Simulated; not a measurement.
# Hg2P2O8Li2, a composed functional: a self-consistent calculation at fixed positions

Program: an electronic-structure code (development build), plane waves with its own PAW datasets. The cell is strained, with displaced atoms. It was generated, and needn't be a real material.

## Input

Lengths are in Å, energies in eV and positions fractional. Keys for the starting density, mixing and convergence are left out.

```yaml
crystal:
  lattice:
    - [4.482619, -0.050479, 0.116301]
    - [-0.050479, 4.599784, 0.078523]
    - [0.203796, 0.137597, 8.029096]
  atoms:
    - { symbol: Hg, position: [0.500853, 0.01403, 0.157022] }
    - { symbol: Hg, position: [0.995132, 0.499046, 0.839957] }
    - { symbol: P, position: [0.011795, 0.484145, 0.259515] }
    - { symbol: P, position: [0.495792, 0.002107, 0.742726] }
    - { symbol: O, position: [0.184463, 0.313041, 0.145434] }
    - { symbol: O, position: [0.312913, 0.814315, 0.863593] }
    - { symbol: O, position: [0.817009, 0.671003, 0.150074] }
    - { symbol: O, position: [0.690044, 0.176448, 0.858041] }
    - { symbol: O, position: [0.199035, 0.698085, 0.364968] }
    - { symbol: O, position: [0.690954, 0.795302, 0.632476] }
    - { symbol: O, position: [0.805224, 0.30235, 0.367812] }
    - { symbol: O, position: [0.308019, 0.194345, 0.619046] }
    - { symbol: Li, position: [0.501836, 0.499583, 0.503535] }
    - { symbol: Li, position: [0.002623, 0.0136, 0.500375] }
kpoints:
  mp_grid: { grid: [4, 4, 3], shift: [0.5, 0.0, 0.5] }
magnetization:
  spin_polarized: false
scf:
  occupations: { method: gaussian, width: 0.0102 }
  lower_state_search: "off"
hamiltonian:
  pseudopotentials: { kind: paw }
  xc: { exchange: r2scan, correlation: pbe }
basis:
  ecutwfc: 500
```

## Result

- Free energy: -34135.4688 eV per cell, -2438.2478 eV per atom (its zero depends on the PAW datasets)
- Energy extrapolated to zero smearing: -34135.4688 eV per cell
- Valence electrons: 104
- k-points at the start of the run: 24
- Spin: not polarised

Electrons near each atom are the smooth valence density's integral over a sphere (radii in Å: Hg 1.40, P 1.39, O 0.95, Li 1.40). The spheres may overlap, only waves up to 11 Å⁻¹ are summed, and the values aren't ionic charges.

| Atom | Electrons |
|---|---|
| Hg 1 | 18.53 |
| Hg 2 | 18.62 |
| P 3 | 10.69 |
| P 4 | 9.69 |
| O 5 | 6.10 |
| O 6 | 6.02 |
| O 7 | 5.95 |
| O 8 | 5.98 |
| O 9 | 5.91 |
| O 10 | 5.92 |
| O 11 | 6.05 |
| O 12 | 5.90 |
| Li 13 | 3.82 |
| Li 14 | 3.69 |

Long-wave Fourier components of the smooth valence density, as its integral over the cell times exp(-iG·r), in electrons:

| h k l | d, Å | Re | Im |
|---|---|---|---|
| 0 0 1 | 8.017 | 12.6 | -0.60 |
| 0 1 0 | 4.597 | -0.33 | -1.93 |
| 1 0 0 | 4.477 | -0.03 | 0.28 |
| 0 1 1 | 4.050 | -1.34 | -8.89 |
| 0 0 2 | 4.009 | -18.8 | -0.09 |
| 1 0 1 | 3.998 | -0.73 | 9.02 |
| 0 1 -1 | 3.929 | 1.91 | 8.22 |
| 1 0 -1 | 3.825 | 0.92 | -8.23 |
| 1 -1 0 | 3.246 | -31.4 | -1.16 |
| 1 1 0 | 3.170 | -30.4 | -0.30 |
| 0 1 2 | 3.075 | -0.03 | -22.0 |
| 1 0 2 | 3.067 | -1.53 | 21.8 |
| 1 -1 1 | 3.022 | -19.1 | -0.34 |
| 1 1 1 | 3.011 | -16.0 | 0.57 |

This state isn't known to be the ground state.
